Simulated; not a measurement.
# Pd2N2H4, r2SCAN50: a self-consistent calculation at fixed positions

Program: an electronic-structure code (development build), plane waves with its own PAW datasets. The cell is a known structure type with other elements put in, then strained and with its atoms displaced. It was generated, and needn't be a real material.

## Input

Lengths are in Å, energies in eV and positions fractional. Keys for the starting density, mixing and convergence are left out.

```yaml
crystal:
  lattice:
    - [2.712827, -0.004398, 0.002637]
    - [1.36744, -6.791836, -0.003212]
    - [-0.003649, -0.0025, -3.754564]
  atoms:
    - { symbol: Pd, position: [0.101268, 0.916258, 0.792354] }
    - { symbol: Pd, position: [0.865666, 0.13217, 0.21262] }
    - { symbol: "N", position: [0.728179, 0.415913, 0.77856] }
    - { symbol: "N", position: [0.156202, 0.635055, 0.217009] }
    - { symbol: H, position: [0.164915, 0.5981, 0.746194] }
    - { symbol: H, position: [0.72841, 0.4617, 0.14607] }
    - { symbol: H, position: [0.491625, 0.194184, 0.768032] }
    - { symbol: H, position: [0.561465, 0.775401, 0.252544] }
kpoints:
  mp_grid: { grid: [5, 2, 3], shift: [0, 0, 0] }
magnetization:
  spin_polarized: false
scf:
  occupations: { method: cold, width: 0.2057 }
hamiltonian:
  pseudopotentials: { kind: paw }
  xc: r2scan50
basis:
  ecutwfc: 500
```

## Result

The hybrid ran on the mesh above. Its free energy and density were then corrected to a 7×3×5 mesh, by adding the change that an r2SCAN run showed between the two meshes.

- Free energy: -14784.5666 eV per cell, -1848.0708 eV per atom (its zero depends on the PAW datasets)
- Valence electrons: 50
- k-points at the start of the run: 16
- Spin: not polarised

Electrons near each atom are the smooth valence density's integral over a sphere (radii in Å: Pd 1.40, N 1.02, H 0.66). The spheres may overlap, only waves up to 11 Å⁻¹ are summed, and the values aren't ionic charges.

| Atom | Electrons |
|---|---|
| Pd 1 | 17.52 |
| Pd 2 | 17.55 |
| N 3 | 4.37 |
| N 4 | 4.42 |
| H 5 | 0.41 |
| H 6 | 0.51 |
| H 7 | 0.49 |
| H 8 | 0.47 |

Long-wave Fourier components of the smooth valence density, as its integral over the cell times exp(-iG·r), in electrons:

| h k l | d, Å | Re | Im |
|---|---|---|---|
| 0 1 0 | 6.790 | 17.0 | -2.39 |
| 0 0 1 | 3.755 | 8.61 | 0.02 |
| 0 2 0 | 3.395 | 6.26 | -2.62 |
| 0 1 1 | 3.288 | -6.35 | 1.18 |
| 0 1 -1 | 3.284 | 13.4 | -2.08 |
| 1 1 0 | 2.662 | 23.3 | -0.33 |
| 1 0 0 | 2.659 | 15.9 | 2.25 |
| 0 2 1 | 2.520 | -20.7 | 7.14 |
| 0 2 -1 | 2.516 | 23.4 | -7.28 |
| 1 2 0 | 2.330 | 10.2 | -3.08 |
| 1 -1 0 | 2.324 | -1.01 | -1.38 |
| 0 3 0 | 2.263 | -5.73 | 2.28 |
| 1 1 -1 | 2.173 | 0.99 | -0.88 |
| 1 0 -1 | 2.172 | -4.36 | 0.66 |

This state isn't known to be the ground state.
